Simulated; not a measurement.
# Cu3NbSe4, PBE +U: a self-consistent calculation at fixed positions

Program: an electronic-structure code (development build), plane waves with its own PAW datasets. The cell is a known structure type with other elements put in, at an estimated volume. It was generated, and needn't be a real material.

## Input

Lengths are in Å, energies in eV and positions fractional. Keys for the starting density, mixing and convergence are left out.

```yaml
crystal:
  lattice:
    - [5.733618, 0.0, 0.0]
    - [0.0, 5.733618, 0.0]
    - [0.0, 0.0, 5.733618]
  atoms:
    - { symbol: Cu, position: [0.5, 0.0, 0.0], spin: 1, spin_axis: [-0.62709, -0.75151, 0.20492] }
    - { symbol: Cu, position: [0.0, 0.5, 0.0], spin: 1, spin_axis: [-0.72963, -0.16869, -0.66271] }
    - { symbol: Cu, position: [0.0, 0.0, 0.5], spin: 1, spin_axis: [-0.67833, 0.45633, 0.57588] }
    - { symbol: Nb, position: [0.0, 0.0, 0.0], spin: 1, spin_axis: [-0.63722, -0.10832, -0.76303] }
    - { symbol: Se, position: [0.2426, 0.2426, 0.2426] }
    - { symbol: Se, position: [0.2426, 0.7574, 0.7574] }
    - { symbol: Se, position: [0.7574, 0.7574, 0.2426] }
    - { symbol: Se, position: [0.7574, 0.2426, 0.7574] }
kpoints:
  mp_grid: { grid: [3, 3, 3], shift: [0.0, 0.0, 0.0] }
magnetization:
  noncollinear: true
  spin_orbit: false
scf:
  occupations: { method: fermi_dirac }
hamiltonian:
  pseudopotentials: { kind: paw }
  xc: pbe
  hubbard:
    projectors: all-electron-ortho-atomic
    sites:
      - { species: Cu, l: d, u_eff: 6.74 }
      - { species: Nb, l: d, u_eff: 3.15 }
basis:
  ecutwfc: 420
```

## Result

- Free energy: -46302.5855 eV per cell, -5787.8232 eV per atom (its zero depends on the PAW datasets)
- Energy extrapolated to zero smearing: -46302.5855 eV per cell
- Valence electrons: 134
- k-points at the start of the run: 27
- Spin: spinor wavefunctions, with every site's spin moment under 0.01 μB

Electrons near each atom are the smooth valence density's integral over a sphere (radii in Å: Cu 1.40, Nb 1.40, Se 1.40). The spheres may overlap, only waves up to 11 Å⁻¹ are summed, and the values aren't ionic charges.

| Atom | Electrons |
|---|---|
| Cu 1 | 18.66 |
| Cu 2 | 18.66 |
| Cu 3 | 18.66 |
| Nb 4 | 11.48 |
| Se 5 | 15.15 |
| Se 6 | 15.15 |
| Se 7 | 15.15 |
| Se 8 | 15.15 |

Eigenvalues of the Hubbard occupation matrices (spin and orbital together):

- Cu 1 3d: 0.97 0.97 0.98 0.98 0.99 0.99 0.99 0.99 0.99 0.99
- Cu 2 3d: 0.97 0.97 0.98 0.98 0.99 0.99 0.99 0.99 0.99 0.99
- Cu 3 3d: 0.97 0.97 0.98 0.98 0.99 0.99 0.99 0.99 0.99 0.99
- Nb 4 4d: 0.38 0.38 0.38 0.38 0.45 0.45 0.45 0.45 0.45 0.45

Long-wave Fourier components of the smooth valence density, as its integral over the cell times exp(-iG·r), in electrons:

| h k l | d, Å | Re | Im |
|---|---|---|---|
| 0 0 1 | 5.734 | 30.7 | 0.00 |
| 0 1 0 | 5.734 | 30.7 | 0.00 |
| 1 0 0 | 5.734 | 30.7 | 0.00 |
| 0 1 1 | 4.054 | -7.38 | 0.00 |
| 0 1 -1 | 4.054 | -7.38 | 0.00 |
| 1 0 1 | 4.054 | -7.38 | 0.00 |
| 1 0 -1 | 4.054 | -7.38 | 0.00 |
| 1 1 0 | 4.054 | -7.38 | 0.00 |
| 1 -1 0 | 4.054 | -7.38 | 0.00 |
| 1 1 1 | 3.310 | -38.2 | 46.0 |
| 1 1 -1 | 3.310 | -38.2 | -46.0 |
| 1 -1 1 | 3.310 | -38.2 | -46.0 |
| 1 -1 -1 | 3.310 | -38.2 | 46.0 |
| 0 0 2 | 2.867 | 7.31 | 0.00 |

This state isn't known to be the ground state.
